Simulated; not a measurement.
# Ta2V2PtAs, PBE: a self-consistent calculation at fixed positions

Program: an electronic-structure code (development build), plane waves with its own PAW datasets. The cell is a crystal's, with a point defect. It was generated, and needn't be a real material.

## Input

Lengths are in Å, energies in eV and positions fractional. Keys for the starting density, mixing and convergence are left out.

```yaml
crystal:
  lattice:
    - [3.729526, -0.004536, -0.000652]
    - [-0.004536, 3.738496, 0.004329]
    - [-0.001136, 0.00754, 6.5051]
  atoms:
    - { symbol: Ta, position: [0.015426, 0.482644, 0.357037] }
    - { symbol: Ta, position: [0.486962, 0.006528, 0.641738] }
    - { symbol: V, position: [0.002049, 0.01253, 0.00592] }
    - { symbol: V, position: [0.474695, 0.502013, 0.016541] }
    - { symbol: Pt, position: [0.968452, 0.488093, 0.73625] }
    - { symbol: As, position: [0.539936, 0.986073, 0.288331] }
kpoints:
  mp_grid: { grid: [5, 5, 3], shift: [0.0, 0.0, 0.5] }
magnetization:
  spin_polarized: false
scf:
  occupations: { method: fermi_dirac }
  lower_state_search: "off"
hamiltonian:
  pseudopotentials: { kind: paw }
  xc: pbe
basis:
  ecutwfc: 420
```

## Result

- Free energy: -43069.4619 eV per cell, -7178.2436 eV per atom (its zero depends on the PAW datasets)
- Energy extrapolated to zero smearing: -43069.3693 eV per cell
- Valence electrons: 85
- k-points at the start of the run: 38
- Spin: not polarised

Electrons near each atom are the smooth valence density's integral over a sphere (radii in Å: Ta 1.40, V 1.40, Pt 1.40, As 1.40). The spheres may overlap, only waves up to 11 Å⁻¹ are summed, and the values aren't ionic charges.

| Atom | Electrons |
|---|---|
| Ta 1 | 11.38 |
| Ta 2 | 11.42 |
| V 3 | 12.58 |
| V 4 | 12.56 |
| Pt 5 | 17.54 |
| As 6 | 14.89 |

Long-wave Fourier components of the smooth valence density, as its integral over the cell times exp(-iG·r), in electrons:

| h k l | d, Å | Re | Im |
|---|---|---|---|
| 0 0 1 | 6.505 | 4.84 | 1.12 |
| 0 1 0 | 3.739 | -1.47 | -1.86 |
| 1 0 0 | 3.729 | 1.67 | 2.23 |
| 0 0 2 | 3.252 | -6.33 | 0.28 |
| 0 1 1 | 3.245 | -0.23 | -10.1 |
| 0 1 -1 | 3.238 | -2.95 | 9.94 |
| 1 0 -1 | 3.236 | 1.65 | -12.3 |
| 1 0 1 | 3.235 | 1.72 | 9.14 |
| 1 -1 0 | 2.643 | -14.1 | 4.17 |
| 1 1 0 | 2.637 | -14.4 | -0.95 |
| 0 1 2 | 2.457 | 0.92 | -3.45 |
| 1 0 -2 | 2.452 | 0.05 | -9.69 |
| 0 1 -2 | 2.451 | 1.23 | 2.77 |
| 1 0 2 | 2.451 | -1.65 | 0.49 |

This state isn't known to be the ground state.
